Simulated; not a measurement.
# Y3Pd3Ti3, HSE06: a self-consistent calculation at fixed positions

Program: an electronic-structure code (development build), plane waves with its own PAW datasets. The cell is a known structure type with other elements put in, then strained and with its atoms displaced. It was generated, and needn't be a real material.

## Input

Lengths are in Å, energies in eV and positions fractional. Keys for the starting density, mixing and convergence are left out.

```yaml
crystal:
  lattice:
    - [3.614457, 6.237503, -0.0345]
    - [-3.607262, 6.233348, -0.022494]
    - [-0.006002, -0.016451, 3.645359]
  atoms:
    - { symbol: "Y", position: [0.585103, 0.417047, 0.502432] }
    - { symbol: "Y", position: [0.412666, 0.99203, 0.548468] }
    - { symbol: "Y", position: [0.998522, 0.622877, 0.497647] }
    - { symbol: Pd, position: [0.010085, 0.986203, 0.48673] }
    - { symbol: Pd, position: [0.344816, 0.330601, 0.006476] }
    - { symbol: Pd, position: [0.692424, 0.666992, 0.999612] }
    - { symbol: Ti, position: [0.279737, 0.735086, 0.992654] }
    - { symbol: Ti, position: [0.744134, 0.990086, 0.988727] }
    - { symbol: Ti, position: [0.017063, 0.257017, 0.017981] }
kpoints:
  mp_grid: { grid: [2, 2, 3], shift: [0, 0, 0] }
magnetization:
  spin_polarized: false
scf:
  occupations: { method: fermi_dirac, width: 0.0994 }
hamiltonian:
  pseudopotentials: { kind: paw }
  xc: hse06
basis:
  ecutwfc: 420
```

## Result

The hybrid ran on the mesh above. Its free energy and density were then corrected to a 3×3×5 mesh, by adding the change that a PBE run showed between the two meshes.

- Free energy: -39977.2437 eV per cell, -4441.9160 eV per atom (its zero depends on the PAW datasets)
- Valence electrons: 123
- k-points at the start of the run: 8
- Spin: not polarised

Electrons near each atom are the smooth valence density's integral over a sphere (radii in Å: Y 1.40, Pd 1.40, Ti 1.40). The spheres may overlap, only waves up to 11 Å⁻¹ are summed, and the values aren't ionic charges.

| Atom | Electrons |
|---|---|
| Y 1 | 9.06 |
| Y 2 | 9.12 |
| Y 3 | 9.15 |
| Pd 4 | 17.71 |
| Pd 5 | 17.65 |
| Pd 6 | 17.71 |
| Ti 7 | 10.96 |
| Ti 8 | 10.99 |
| Ti 9 | 10.81 |

Long-wave Fourier components of the smooth valence density, as its integral over the cell times exp(-iG·r), in electrons:

| h k l | d, Å | Re | Im |
|---|---|---|---|
| 1 0 0 | 6.253 | 2.99 | -0.28 |
| 0 1 0 | 6.246 | 3.97 | 4.18 |
| 1 1 0 | 6.235 | 1.46 | 2.43 |
| 0 0 1 | 3.645 | 19.3 | 0.33 |
| 1 -1 0 | 3.611 | 25.2 | 0.39 |
| 2 1 0 | 3.604 | 18.8 | -10.0 |
| 1 2 0 | 3.601 | 19.6 | 3.44 |
| 1 1 -1 | 3.159 | -17.0 | 1.40 |
| 1 0 -1 | 3.159 | -13.8 | 4.52 |
| 0 1 -1 | 3.151 | -12.4 | -3.38 |
| 0 1 1 | 3.146 | -15.6 | -0.68 |
| 1 0 1 | 3.139 | -13.6 | -1.94 |
| 1 1 1 | 3.135 | -16.6 | -1.83 |
| 2 0 0 | 3.126 | 2.02 | 2.48 |

This state isn't known to be the ground state.
